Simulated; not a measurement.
# Se4As4Ni4, PBEsol: a self-consistent calculation at fixed positions

Program: an electronic-structure code (development build), plane waves with its own PAW datasets. The cell is a known structure type with other elements put in, at an estimated volume. It was generated, and needn't be a real material.

## Input

Lengths are in Å, energies in eV and positions fractional. Keys for the starting density, mixing and convergence are left out.

```yaml
crystal:
  lattice:
    - [5.90444, 0.0, 0.0]
    - [0.0, 5.90444, 0.0]
    - [0.0, 0.0, 5.90444]
  atoms:
    - { symbol: Se, position: [0.645, 0.645, 0.645] }
    - { symbol: Se, position: [0.855, 0.355, 0.145] }
    - { symbol: Se, position: [0.145, 0.855, 0.355] }
    - { symbol: Se, position: [0.355, 0.145, 0.855] }
    - { symbol: As, position: [0.41, 0.41, 0.41] }
    - { symbol: As, position: [0.09, 0.59, 0.91] }
    - { symbol: As, position: [0.91, 0.09, 0.59] }
    - { symbol: As, position: [0.59, 0.91, 0.09] }
    - { symbol: Ni, position: [0.0, 0.0, 0.0] }
    - { symbol: Ni, position: [0.5, 0.0, 0.5] }
    - { symbol: Ni, position: [0.5, 0.5, 0.0] }
    - { symbol: Ni, position: [0.0, 0.5, 0.5] }
kpoints:
  mp_grid: { grid: [3, 3, 3], shift: [0.0, 0.0, 0.0] }
magnetization:
  spin_polarized: false
scf:
  occupations: { method: tetrahedron }
  lower_state_search: "off"
hamiltonian:
  pseudopotentials: { kind: paw }
  xc: pbesol
basis:
  ecutwfc: 420
```

## Result

- Free energy: -64171.0251 eV per cell, -5347.5854 eV per atom (its zero depends on the PAW datasets)
- Valence electrons: 196
- k-points at the start of the run: 4
- Spin: not polarised

Electrons near each atom are the smooth valence density's integral over a sphere (radii in Å: Se 1.40, As 1.40, Ni 1.38). The spheres may overlap, only waves up to 11 Å⁻¹ are summed, and the values aren't ionic charges.

| Atom | Electrons |
|---|---|
| Se 1 | 15.13 |
| Se 2 | 15.13 |
| Se 3 | 15.13 |
| Se 4 | 15.13 |
| As 5 | 14.02 |
| As 6 | 14.02 |
| As 7 | 14.02 |
| As 8 | 14.02 |
| Ni 9 | 17.75 |
| Ni 10 | 17.75 |
| Ni 11 | 17.75 |
| Ni 12 | 17.75 |

Long-wave Fourier components of the smooth valence density, as its integral over the cell times exp(-iG·r), in electrons:

| h k l | d, Å | Re | Im |
|---|---|---|---|
| 0 1 1 | 4.175 | 0.00 | -3.26 |
| 0 1 -1 | 4.175 | 0.00 | -3.26 |
| 1 0 1 | 4.175 | 0.00 | -3.26 |
| 1 0 -1 | 4.175 | 0.00 | 3.26 |
| 1 1 0 | 4.175 | 0.00 | -3.26 |
| 1 -1 0 | 4.175 | 0.00 | -3.26 |
| 1 1 1 | 3.409 | 20.9 | -16.4 |
| 1 1 -1 | 3.409 | 20.9 | 16.4 |
| 1 -1 1 | 3.409 | 20.9 | 16.4 |
| 1 -1 -1 | 3.409 | 20.9 | -16.4 |
| 0 0 2 | 2.952 | 60.1 | 0.00 |
| 0 2 0 | 2.952 | 60.1 | 0.00 |
| 2 0 0 | 2.952 | 60.1 | 0.00 |
| 0 1 2 | 2.640 | 0.00 | -4.29 |

This state isn't known to be the ground state.
